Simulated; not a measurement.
# Sn4F10O2, a composed functional: a self-consistent calculation at fixed positions

Program: an electronic-structure code (development build), plane waves with its own PAW datasets. The cell is strained, with displaced atoms. It was generated, and needn't be a real material.

## Input

Lengths are in Å, energies in eV and positions fractional. Keys for the starting density, mixing and convergence are left out.

```yaml
crystal:
  lattice:
    - [4.600887, 3.188346, 0.101656]
    - [4.490658, -3.036352, 0.064731]
    - [-1.0408, -3.168037, -7.281366]
  atoms:
    - { symbol: Sn, position: [0.683823, 0.03611, 0.668083] }
    - { symbol: Sn, position: [0.297102, 0.968951, 0.337005] }
    - { symbol: Sn, position: [0.998628, 0.510186, 0.509234] }
    - { symbol: Sn, position: [0.506736, 0.493798, 0.002884] }
    - { symbol: F, position: [0.77933, 0.270733, 0.507387] }
    - { symbol: F, position: [0.212738, 0.728986, 0.489041] }
    - { symbol: F, position: [0.142552, 0.393872, 0.755412] }
    - { symbol: F, position: [0.833388, 0.605593, 0.23726] }
    - { symbol: F, position: [0.120043, 0.872745, 0.800311] }
    - { symbol: F, position: [0.327606, 0.708118, 0.190082] }
    - { symbol: F, position: [0.937228, 0.106218, 0.196888] }
    - { symbol: F, position: [0.639549, 0.291278, 0.783075] }
    - { symbol: F, position: [0.654005, 0.811665, 0.85844] }
    - { symbol: F, position: [0.337124, 0.221292, 0.147952] }
    - { symbol: O, position: [0.698825, 0.77999, 0.512841] }
    - { symbol: O, position: [0.289185, 0.207646, 0.502137] }
kpoints:
  mp_grid: { grid: [4, 4, 3], shift: [0.5, 0.0, 0.5] }
magnetization:
  spin_polarized: false
scf:
  occupations: { method: methfessel_paxton, width: 0.0114 }
  lower_state_search: "off"
hamiltonian:
  pseudopotentials: { kind: paw }
  xc: { exchange: r2scan, correlation: pbe }
basis:
  ecutwfc: 500
```

## Result

- Free energy: -33390.7621 eV per cell, -2086.9226 eV per atom (its zero depends on the PAW datasets)
- Energy extrapolated to zero smearing: -33390.7621 eV per cell
- Valence electrons: 138
- k-points at the start of the run: 24
- Spin: not polarised

Electrons near each atom are the smooth valence density's integral over a sphere (radii in Å: Sn 1.40, F 0.96, O 0.95). The spheres may overlap, only waves up to 11 Å⁻¹ are summed, and the values aren't ionic charges.

| Atom | Electrons |
|---|---|
| Sn 1 | 13.52 |
| Sn 2 | 13.51 |
| Sn 3 | 13.72 |
| Sn 4 | 11.92 |
| F 5 | 6.82 |
| F 6 | 6.86 |
| F 7 | 6.88 |
| F 8 | 6.79 |
| F 9 | 6.77 |
| F 10 | 6.82 |
| F 11 | 6.92 |
| F 12 | 6.93 |
| F 13 | 6.79 |
| F 14 | 6.75 |
| O 15 | 6.04 |
| O 16 | 6.04 |

Long-wave Fourier components of the smooth valence density, as its integral over the cell times exp(-iG·r), in electrons:

| h k l | d, Å | Re | Im |
|---|---|---|---|
| 0 0 1 | 7.243 | -19.8 | 1.27 |
| 1 0 -1 | 5.048 | 0.10 | 1.81 |
| 0 1 0 | 4.877 | -0.08 | 0.22 |
| 1 0 0 | 4.745 | -4.10 | -2.29 |
| 0 1 1 | 4.650 | -1.53 | 0.51 |
| 1 1 0 | 4.492 | -1.55 | -0.30 |
| 1 1 -1 | 4.107 | 42.2 | 2.55 |
| 1 0 -2 | 3.721 | -11.7 | 1.88 |
| 0 1 -1 | 3.628 | -11.8 | 0.05 |
| 0 0 2 | 3.622 | -3.04 | -4.08 |
| 1 1 1 | 3.581 | -3.78 | -2.00 |
| 1 0 1 | 3.377 | -32.7 | -2.39 |
| 0 1 2 | 3.360 | -33.3 | 4.40 |
| 1 -1 -1 | 3.111 | 39.1 | 6.23 |

This state isn't known to be the ground state.
